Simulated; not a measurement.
# Hf4CuGa4, PBE: a self-consistent calculation at fixed positions

Program: an electronic-structure code (development build), plane waves with its own PAW datasets. The cell is a known structure type with other elements put in, then strained and with its atoms displaced. It was generated, and needn't be a real material.

## Input

Lengths are in Å, energies in eV and positions fractional. Keys for the starting density, mixing and convergence are left out.

```yaml
crystal:
  lattice:
    - [0.057551, 3.780215, 0.02506]
    - [5.048375, -1.815713, -0.148616]
    - [-1.733148, 1.806572, -8.660935]
  atoms:
    - { symbol: Hf, position: [0.107909, 0.835312, 0.610657] }
    - { symbol: Hf, position: [0.939738, 0.144088, 0.348029] }
    - { symbol: Hf, position: [0.769666, 0.341343, 0.833287] }
    - { symbol: Hf, position: [0.244198, 0.649081, 0.141887] }
    - { symbol: Cu, position: [0.019428, 0.014125, 0.006219] }
    - { symbol: Ga, position: [0.372401, 0.354608, 0.61438] }
    - { symbol: Ga, position: [0.597227, 0.60992, 0.384705] }
    - { symbol: Ga, position: [0.447156, 0.734077, 0.844547] }
    - { symbol: Ga, position: [0.566077, 0.22476, 0.122579] }
kpoints:
  mp_grid: { grid: [5, 4, 2], shift: [0.5, 0.5, 0.5] }
magnetization:
  spin_polarized: false
scf:
  occupations: { method: fermi_dirac }
  lower_state_search: "off"
hamiltonian:
  pseudopotentials: { kind: paw }
  xc: pbe
basis:
  ecutwfc: 420
```

## Result

- Free energy: -84645.6882 eV per cell, -9405.0765 eV per atom (its zero depends on the PAW datasets)
- Energy extrapolated to zero smearing: -84645.5818 eV per cell
- Valence electrons: 175
- k-points at the start of the run: 20
- Spin: not polarised

Electrons near each atom are the smooth valence density's integral over a sphere (radii in Å: Hf 1.40, Cu 1.40, Ga 1.40). The spheres may overlap, only waves up to 11 Å⁻¹ are summed, and the values aren't ionic charges.

| Atom | Electrons |
|---|---|
| Hf 1 | 23.82 |
| Hf 2 | 23.82 |
| Hf 3 | 23.95 |
| Hf 4 | 23.84 |
| Cu 5 | 18.73 |
| Ga 6 | 12.40 |
| Ga 7 | 12.30 |
| Ga 8 | 12.40 |
| Ga 9 | 12.52 |

Long-wave Fourier components of the smooth valence density, as its integral over the cell times exp(-iG·r), in electrons:

| h k l | d, Å | Re | Im |
|---|---|---|---|
| 0 0 1 | 8.717 | 10.2 | -1.28 |
| 0 1 0 | 5.001 | 2.05 | -2.30 |
| 0 1 -1 | 4.702 | 1.50 | 1.18 |
| 0 0 2 | 4.359 | -2.62 | -5.28 |
| 0 1 1 | 4.047 | -3.48 | -9.57 |
| 0 1 -2 | 3.608 | -6.88 | 8.92 |
| 1 0 0 | 3.547 | 17.8 | -7.65 |
| 1 -1 1 | 3.467 | 6.11 | -1.91 |
| 1 0 1 | 3.444 | -8.93 | -1.76 |
| 1 -1 0 | 3.404 | -2.49 | 2.27 |
| 1 0 -1 | 3.146 | -0.83 | 7.07 |
| 1 -1 2 | 3.066 | -8.07 | -1.53 |
| 0 1 2 | 3.037 | 41.7 | 4.75 |
| 1 0 2 | 2.943 | -41.8 | -8.52 |

This state isn't known to be the ground state.
